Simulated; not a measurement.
# SmZn6C3H3, a composed functional: a self-consistent calculation at fixed positions

Program: an electronic-structure code (development build), plane waves with its own PAW datasets. The cell is a known structure type with other elements put in, at an estimated volume. It was generated, and needn't be a real material.

## Input

Lengths are in Å, energies in eV and positions fractional. Keys for the starting density, mixing and convergence are left out.

```yaml
crystal:
  lattice:
    - [5.758966, 3.324935, 1.464366]
    - [-5.758966, 3.324935, 1.464366]
    - [0.0, -6.649881, 1.464366]
  atoms:
    - { symbol: Sm, position: [0.8458, 0.8457, 0.8458] }
    - { symbol: Zn, position: [0.9631, 0.5658, 0.9631] }
    - { symbol: Zn, position: [0.9631, 0.9631, 0.5658] }
    - { symbol: Zn, position: [0.5658, 0.9631, 0.9631] }
    - { symbol: Zn, position: [0.2575, 0.514, 0.2575] }
    - { symbol: Zn, position: [0.2575, 0.2575, 0.514] }
    - { symbol: Zn, position: [0.514, 0.2575, 0.2575] }
    - { symbol: C, position: [0.2319, 0.6942, 0.2319] }
    - { symbol: C, position: [0.2319, 0.2319, 0.6942] }
    - { symbol: C, position: [0.6942, 0.2319, 0.2319] }
    - { symbol: H, position: [0.468779, 0.984352, 0.468779] }
    - { symbol: H, position: [0.468779, 0.468779, 0.984351] }
    - { symbol: H, position: [0.984352, 0.468779, 0.468779] }
kpoints:
  mp_grid: { grid: [5, 5, 5], shift: [0.0, 0.0, 0.0] }
magnetization:
  spin_polarized: false
scf:
  occupations: { method: fermi_dirac, width: 0.0348 }
  lower_state_search: "off"
hamiltonian:
  pseudopotentials: { kind: paw }
  xc: { exchange: rpw86, correlation: pbe }
basis:
  ecutwfc: 420
```

## Result

- Free energy: -29159.6759 eV per cell, -2243.0520 eV per atom (its zero depends on the PAW datasets)
- Energy extrapolated to zero smearing: -29159.6489 eV per cell
- Valence electrons: 103
- k-points at the start of the run: 39
- Spin: not polarised

Electrons near each atom are the smooth valence density's integral over a sphere (radii in Å: Sm 1.40, Zn 1.40, C 1.06, H 0.66). The spheres may overlap, only waves up to 11 Å⁻¹ are summed, and the values aren't ionic charges.

| Atom | Electrons |
|---|---|
| Sm 1 | 14.11 |
| Zn 2 | 12.80 |
| Zn 3 | 12.80 |
| Zn 4 | 12.80 |
| Zn 5 | 12.76 |
| Zn 6 | 12.76 |
| Zn 7 | 12.76 |
| C 8 | 5.92 |
| C 9 | 5.92 |
| C 10 | 5.92 |
| H 11 | 0.76 |
| H 12 | 0.76 |
| H 13 | 0.76 |

Long-wave Fourier components of the smooth valence density, as its integral over the cell times exp(-iG·r), in electrons:

| h k l | d, Å | Re | Im |
|---|---|---|---|
| 0 1 -1 | 5.759 | 12.3 | 0.01 |
| 1 -1 0 | 5.759 | 12.3 | -0.01 |
| 1 0 -1 | 5.759 | 12.3 | 0.00 |
| 0 0 1 | 4.020 | 4.42 | -4.58 |
| 1 0 0 | 4.020 | 4.42 | -4.58 |
| 0 1 0 | 4.020 | 4.42 | -4.57 |
| 1 -2 1 | 3.325 | -15.0 | -1.45 |
| 1 1 -2 | 3.325 | -15.0 | -1.43 |
| 2 -1 -1 | 3.325 | -15.0 | 1.43 |
| 1 -1 1 | 3.297 | -24.8 | 18.0 |
| 1 -1 -1 | 3.297 | -24.8 | -18.0 |
| 1 1 -1 | 3.297 | -24.8 | 18.0 |
| 0 2 -2 | 2.880 | 21.2 | 0.01 |
| 2 -2 0 | 2.880 | 21.2 | -0.01 |

This state isn't known to be the ground state.
